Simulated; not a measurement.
# GeO2Tb2, PBE: a self-consistent calculation at fixed positions

Program: an electronic-structure code (development build), plane waves with its own PAW datasets. The cell is a known structure type with other elements put in, at an estimated volume. It was generated, and needn't be a real material.

## Input

Lengths are in Å, energies in eV and positions fractional. Keys for the starting density, mixing and convergence are left out.

```yaml
crystal:
  lattice:
    - [0.0, 3.77026019, 0.0]
    - [3.77026019, 0.0, 0.0]
    - [1.8851306, 1.8851306, -5.96039819]
  atoms:
    - { symbol: Ge, position: [0.0, 0.0, 0.0] }
    - { symbol: O, position: [0.25, 0.75, 0.5] }
    - { symbol: O, position: [0.75, 0.25, 0.5] }
    - { symbol: Tb, position: [0.33894, 0.33894, 0.32212] }
    - { symbol: Tb, position: [0.66106, 0.66106, 0.67788] }
kpoints:
  mp_grid: { grid: [5, 5, 3], shift: [0.5, 0.5, 0.0] }
magnetization:
  spin_polarized: true
scf:
  occupations: { method: fermi_dirac }
hamiltonian:
  pseudopotentials: { kind: paw }
  xc: pbe
basis:
  ecutwfc: 420
```

## Result

- Free energy: -25324.1904 eV per cell, -5064.8381 eV per atom (its zero depends on the PAW datasets)
- Energy extrapolated to zero smearing: -25324.0502 eV per cell
- Valence electrons: 64
- k-points at the start of the run: 38 (the crystal's symmetry wasn't imposed)
- Spin: collinear
- Total spin moment of the cell: about 0.0 μB

Electrons near each atom are the smooth valence density's integral over a sphere (radii in Å: Ge 1.40, O 0.95, Tb 1.40). The spheres may overlap, only waves up to 11 Å⁻¹ are summed, and the values aren't ionic charges. The spin moments are the program's own, from other spheres that don't overlap.

| Atom | Electrons | Spin moment, μB |
|---|---|---|
| Ge 1 | 12.76 | 0.00 |
| O 2 | 5.83 | 0.00 |
| O 3 | 5.83 | 0.00 |
| Tb 4 | 17.07 | 5.81 |
| Tb 5 | 17.07 | -5.81 |

Long-wave Fourier components of the smooth valence density, as its integral over the cell times exp(-iG·r), in electrons:

| h k l | d, Å | Re | Im |
|---|---|---|---|
| 0 0 1 | 5.960 | -12.9 | 0.00 |
| 0 1 1 | 3.595 | -3.16 | 0.00 |
| 1 0 1 | 3.595 | -3.16 | 0.00 |
| 0 1 0 | 3.595 | -3.16 | 0.00 |
| 1 0 0 | 3.595 | -3.16 | 0.00 |
| 0 0 2 | 2.980 | 4.42 | 0.00 |
| 0 1 2 | 2.735 | 30.4 | 0.00 |
| 1 0 2 | 2.735 | 30.4 | 0.00 |
| 0 1 -1 | 2.735 | 30.4 | 0.00 |
| 1 0 -1 | 2.735 | 30.4 | 0.00 |
| 1 -1 0 | 2.666 | 21.5 | 0.00 |
| 1 1 1 | 2.666 | 21.5 | 0.00 |
| 1 1 2 | 2.434 | 7.71 | 0.00 |
| 1 -1 1 | 2.434 | 7.71 | 0.00 |

This state isn't known to be the ground state. An open f shell has many self-consistent states, and a run often ends in a higher one.
